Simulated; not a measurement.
# Cl8Pb2Ag4, a composed functional: a self-consistent calculation at fixed positions

Program: an electronic-structure code (development build), plane waves with its own PAW datasets. The cell is a known structure type with other elements put in, then strained and with its atoms displaced. It was generated, and needn't be a real material.

## Input

Lengths are in Å, energies in eV and positions fractional. Keys for the starting density, mixing and convergence are left out.

```yaml
crystal:
  lattice:
    - [5.285833, 4.219011, -0.009049]
    - [5.296896, -4.232873, 0.039138]
    - [-0.024094, 0.048348, -8.721139]
  atoms:
    - { symbol: Cl, position: [0.779525, 0.761217, 0.992374] }
    - { symbol: Cl, position: [0.729406, 0.724064, 0.495102] }
    - { symbol: Cl, position: [0.241139, 0.21269, 0.998579] }
    - { symbol: Cl, position: [0.272474, 0.275807, 0.499759] }
    - { symbol: Pb, position: [0.995879, 0.006344, 0.001129] }
    - { symbol: Pb, position: [0.495017, 0.499551, 0.498593] }
    - { symbol: Ag, position: [0.967346, 0.527134, 0.748139] }
    - { symbol: Ag, position: [0.520344, 0.984152, 0.24836] }
    - { symbol: Ag, position: [0.025627, 0.480269, 0.248275] }
    - { symbol: Ag, position: [0.476792, 0.017291, 0.747466] }
    - { symbol: Cl, position: [0.826331, 0.173773, 0.791015] }
    - { symbol: Cl, position: [0.673818, 0.320387, 0.290951] }
    - { symbol: Cl, position: [0.190711, 0.820688, 0.205302] }
    - { symbol: Cl, position: [0.318523, 0.686721, 0.706134] }
kpoints:
  mp_grid: { grid: [3, 3, 2], shift: [0.5, 0.5, 0.5] }
magnetization:
  spin_polarized: false
scf:
  occupations: { method: fermi_dirac, width: 0.0465 }
  lower_state_search: "off"
hamiltonian:
  pseudopotentials: { kind: paw }
  xc: { exchange: r2scan, correlation: pbesol }
basis:
  ecutwfc: 500
```

## Result

- Free energy: -63018.2027 eV per cell, -4501.3002 eV per atom (its zero depends on the PAW datasets)
- Energy extrapolated to zero smearing: -63018.2027 eV per cell
- Valence electrons: 160
- k-points at the start of the run: 9
- Spin: not polarised

Electrons near each atom are the smooth valence density's integral over a sphere (radii in Å: Cl 1.28, Pb 1.40, Ag 1.40). The spheres may overlap, only waves up to 11 Å⁻¹ are summed, and the values aren't ionic charges.

| Atom | Electrons |
|---|---|
| Cl 1 | 6.30 |
| Cl 2 | 6.31 |
| Cl 3 | 6.32 |
| Cl 4 | 6.33 |
| Pb 5 | 12.26 |
| Pb 6 | 12.31 |
| Ag 7 | 17.76 |
| Ag 8 | 17.76 |
| Ag 9 | 17.74 |
| Ag 10 | 17.76 |
| Cl 11 | 6.35 |
| Cl 12 | 6.35 |
| Cl 13 | 6.32 |
| Cl 14 | 6.34 |

Long-wave Fourier components of the smooth valence density, as its integral over the cell times exp(-iG·r), in electrons:

| h k l | d, Å | Re | Im |
|---|---|---|---|
| 0 0 1 | 8.721 | -0.08 | -0.05 |
| 0 1 0 | 6.612 | 0.54 | 0.51 |
| 1 0 0 | 6.596 | -0.77 | -0.08 |
| 0 1 -1 | 5.300 | 29.5 | -0.84 |
| 1 1 0 | 5.291 | -42.5 | -0.41 |
| 1 0 1 | 5.274 | 25.6 | 1.25 |
| 1 0 -1 | 5.247 | 28.9 | -0.33 |
| 0 1 1 | 5.238 | 26.0 | 0.28 |
| 1 1 -1 | 4.535 | -1.98 | -0.49 |
| 1 1 1 | 4.513 | 2.11 | -1.09 |
| 0 0 2 | 4.360 | -38.6 | -0.95 |
| 1 -1 0 | 4.226 | -31.4 | -2.14 |
| 1 -1 1 | 3.820 | 2.51 | -0.04 |
| 1 -1 -1 | 3.786 | -2.63 | -1.33 |

This state isn't known to be the ground state.
